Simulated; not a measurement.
# Pt6B3La3, r2SCAN: a self-consistent calculation at fixed positions

Program: an electronic-structure code (development build), plane waves with its own PAW datasets. The cell is a known structure type with other elements put in, at an estimated volume. It was generated, and needn't be a real material.

## Input

Lengths are in Å, energies in eV and positions fractional. Keys for the starting density, mixing and convergence are left out.

```yaml
crystal:
  lattice:
    - [5.446965, 0.0, 0.0]
    - [-2.723482, 4.717213, 0.0]
    - [0.0, 0.0, 7.824468]
  atoms:
    - { symbol: Pt, position: [0.15128, 0.30256, 0.0] }
    - { symbol: Pt, position: [0.84872, 0.15128, 0.33333] }
    - { symbol: Pt, position: [0.69744, 0.84872, 0.66667] }
    - { symbol: Pt, position: [0.84872, 0.69744, 0.0] }
    - { symbol: Pt, position: [0.15128, 0.84872, 0.33333] }
    - { symbol: Pt, position: [0.30256, 0.15128, 0.66667] }
    - { symbol: B, position: [0.5, 0.0, 0.5] }
    - { symbol: B, position: [0.5, 0.5, 0.83333] }
    - { symbol: B, position: [0.0, 0.5, 0.16667] }
    - { symbol: La, position: [0.5, 0.0, 0.0] }
    - { symbol: La, position: [0.5, 0.5, 0.33333] }
    - { symbol: La, position: [0.0, 0.5, 0.66667] }
kpoints:
  mp_grid: { grid: [4, 4, 3], shift: [0.0, 0.0, 0.0] }
magnetization:
  spin_polarized: false
scf:
  occupations: { method: fermi_dirac, width: 0.0188 }
  lower_state_search: "off"
hamiltonian:
  pseudopotentials: { kind: paw }
  xc: r2scan
basis:
  ecutwfc: 500
```

## Result

- Free energy: -94496.2133 eV per cell, -7874.6844 eV per atom (its zero depends on the PAW datasets)
- Energy extrapolated to zero smearing: -94496.2112 eV per cell
- Valence electrons: 150
- k-points at the start of the run: 8
- Spin: not polarised

Electrons near each atom are the smooth valence density's integral over a sphere (radii in Å: Pt 1.40, B 1.15, La 1.40). The spheres may overlap, only waves up to 11 Å⁻¹ are summed, and the values aren't ionic charges.

| Atom | Electrons |
|---|---|
| Pt 1 | 17.29 |
| Pt 2 | 17.29 |
| Pt 3 | 17.29 |
| Pt 4 | 17.29 |
| Pt 5 | 17.29 |
| Pt 6 | 17.29 |
| B 7 | 3.24 |
| B 8 | 3.24 |
| B 9 | 3.24 |
| La 10 | 8.30 |
| La 11 | 8.30 |
| La 12 | 8.30 |

Long-wave Fourier components of the smooth valence density, as its integral over the cell times exp(-iG·r), in electrons:

| h k l | d, Å | Re | Im |
|---|---|---|---|
| 0 1 0 | 4.717 | 15.2 | 0.00 |
| 1 0 0 | 4.717 | 15.2 | 0.00 |
| 1 -1 0 | 4.717 | 15.2 | 0.00 |
| 0 1 1 | 4.040 | -16.4 | 0.00 |
| 0 1 -1 | 4.040 | -16.4 | 0.00 |
| 1 0 1 | 4.040 | 8.19 | -14.2 |
| 1 0 -1 | 4.040 | 8.19 | 14.2 |
| 1 -1 1 | 4.040 | 8.19 | 14.2 |
| 1 -1 -1 | 4.040 | 8.19 | -14.2 |
| 0 1 2 | 3.011 | -9.07 | 0.00 |
| 0 1 -2 | 3.011 | -9.07 | 0.00 |
| 1 0 2 | 3.011 | 4.54 | 7.85 |
| 1 0 -2 | 3.011 | 4.54 | -7.85 |
| 1 -1 2 | 3.011 | 4.54 | -7.85 |

This state isn't known to be the ground state.
